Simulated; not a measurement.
# Zr3In, PBE: a self-consistent calculation at fixed positions

Program: an electronic-structure code (development build), plane waves with its own PAW datasets. The cell is strained, with displaced atoms. It was generated, and needn't be a real material.

## Input

Lengths are in Å, energies in eV and positions fractional. Keys for the starting density, mixing and convergence are left out.

```yaml
crystal:
  lattice:
    - [4.379524, 0.019036, 0.034096]
    - [0.019036, 4.469287, 0.044449]
    - [0.034096, 0.044449, 4.518269]
  atoms:
    - { symbol: Zr, position: [0.020303, 0.510491, 0.450951] }
    - { symbol: Zr, position: [0.422714, 0.9737, 0.599122] }
    - { symbol: Zr, position: [0.501159, 0.568816, 0.022674] }
    - { symbol: In, position: [0.06639, 0.053979, 0.083222] }
kpoints:
  mp_grid: { grid: [4, 4, 4], shift: [0.0, 0.0, 0.5] }
magnetization:
  spin_polarized: false
scf:
  occupations: { method: fermi_dirac }
  lower_state_search: "off"
hamiltonian:
  pseudopotentials: { kind: paw }
  xc: pbe
basis:
  ecutwfc: 420
```

## Result

- Free energy: -18147.6778 eV per cell, -4536.9194 eV per atom (its zero depends on the PAW datasets)
- Energy extrapolated to zero smearing: -18147.6044 eV per cell
- Valence electrons: 49
- k-points at the start of the run: 32
- Spin: not polarised

Electrons near each atom are the smooth valence density's integral over a sphere (radii in Å: Zr 1.40, In 1.40). The spheres may overlap, only waves up to 11 Å⁻¹ are summed, and the values aren't ionic charges.

| Atom | Electrons |
|---|---|
| Zr 1 | 10.23 |
| Zr 2 | 10.29 |
| Zr 3 | 10.23 |
| In 4 | 11.87 |

Long-wave Fourier components of the smooth valence density, as its integral over the cell times exp(-iG·r), in electrons:

| h k l | d, Å | Re | Im |
|---|---|---|---|
| 0 0 1 | 4.517 | 2.00 | -3.84 |
| 0 1 0 | 4.468 | 1.54 | 2.27 |
| 1 0 0 | 4.379 | 1.48 | -9.03 |
| 0 1 1 | 3.208 | 0.33 | 1.74 |
| 1 0 1 | 3.168 | -1.45 | -7.47 |
| 0 1 -1 | 3.146 | 3.28 | -3.50 |
| 1 1 0 | 3.141 | 0.38 | -10.7 |
| 1 0 -1 | 3.120 | -1.16 | 8.19 |
| 1 -1 0 | 3.115 | 1.41 | 0.44 |
| 1 1 1 | 2.609 | 15.8 | -8.32 |
| 1 -1 -1 | 2.568 | 17.2 | 7.54 |
| 1 -1 1 | 2.561 | 19.1 | -2.55 |
| 1 1 -1 | 2.549 | 16.3 | -0.60 |
| 0 0 2 | 2.259 | 11.0 | -7.28 |

This state isn't known to be the ground state.
